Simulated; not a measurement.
# Bi2Sm6Ni, PBE: a self-consistent calculation at fixed positions

Program: an electronic-structure code (development build), plane waves with its own PAW datasets. The cell is a known structure type with other elements put in, at an estimated volume. It was generated, and needn't be a real material.

## Input

Lengths are in Å, energies in eV and positions fractional. Keys for the starting density, mixing and convergence are left out.

```yaml
crystal:
  lattice:
    - [8.45743545, 0.0, 0.0]
    - [-4.22871823, 7.3243559, 0.0]
    - [0.0, 0.0, 4.28608583]
  atoms:
    - { symbol: Bi, position: [0.6667, 0.3333, 0.5] }
    - { symbol: Bi, position: [0.3333, 0.6667, 0.5] }
    - { symbol: Sm, position: [0.76253, 0.0, 0.5], spin: 5.0 }
    - { symbol: Sm, position: [0.23747, 0.23747, 0.5], spin: 5.0 }
    - { symbol: Sm, position: [0.0, 0.76253, 0.5], spin: 5.0 }
    - { symbol: Sm, position: [0.40123, 0.0, 0.0], spin: 5.0 }
    - { symbol: Sm, position: [0.59877, 0.59877, 0.0], spin: 5.0 }
    - { symbol: Sm, position: [0.0, 0.40123, 0.0], spin: 5.0 }
    - { symbol: Ni, position: [0.0, 0.0, 0.0], spin: 2.0 }
kpoints:
  mp_grid: { grid: [3, 3, 4], shift: [0.0, 0.0, 0.5] }
magnetization:
  spin_polarized: true
scf:
  occupations: { method: fermi_dirac }
hamiltonian:
  pseudopotentials: { kind: paw }
  xc: pbe
basis:
  ecutwfc: 420
```

## Result

- Free energy: -80105.2170 eV per cell, -8900.5797 eV per atom (its zero depends on the PAW datasets)
- Energy extrapolated to zero smearing: -80104.5322 eV per cell
- Valence electrons: 144
- k-points at the start of the run: 8
- Spin: collinear
- Total spin moment of the cell: about 38.2 μB

Electrons near each atom are the smooth valence density's integral over a sphere (radii in Å: Bi 1.40, Sm 1.40, Ni 1.38). The spheres may overlap, only waves up to 11 Å⁻¹ are summed, and the values aren't ionic charges. The spin moments are the program's own, from other spheres that don't overlap.

| Atom | Electrons | Spin moment, μB |
|---|---|---|
| Bi 1 | 13.07 | -0.08 |
| Bi 2 | 13.07 | -0.08 |
| Sm 3 | 13.82 | 5.79 |
| Sm 4 | 13.82 | 5.79 |
| Sm 5 | 13.82 | 5.79 |
| Sm 6 | 13.76 | 5.90 |
| Sm 7 | 13.76 | 5.90 |
| Sm 8 | 13.76 | 5.90 |
| Ni 9 | 17.50 | -0.19 |

Long-wave Fourier components of the smooth valence density, as its integral over the cell times exp(-iG·r), in electrons:

| h k l | d, Å | Re | Im |
|---|---|---|---|
| 0 1 0 | 7.324 | 11.3 | 0.00 |
| 1 0 0 | 7.324 | 11.3 | 0.00 |
| 1 -1 0 | 7.324 | 11.3 | 0.00 |
| 0 0 1 | 4.286 | -5.90 | 0.00 |
| 1 1 0 | 4.229 | 12.7 | -3.09 |
| 1 -2 0 | 4.229 | 12.7 | -3.09 |
| 2 -1 0 | 4.229 | 12.7 | 3.09 |
| 0 1 1 | 3.699 | 6.08 | 0.00 |
| 0 1 -1 | 3.699 | 6.08 | 0.00 |
| 1 0 1 | 3.699 | 6.08 | 0.00 |
| 1 0 -1 | 3.699 | 6.08 | 0.00 |
| 1 -1 1 | 3.699 | 6.09 | 0.00 |
| 1 -1 -1 | 3.699 | 6.09 | 0.00 |
| 0 2 0 | 3.662 | 12.1 | 0.00 |

This state isn't known to be the ground state. An open f shell has many self-consistent states, and a run often ends in a higher one.
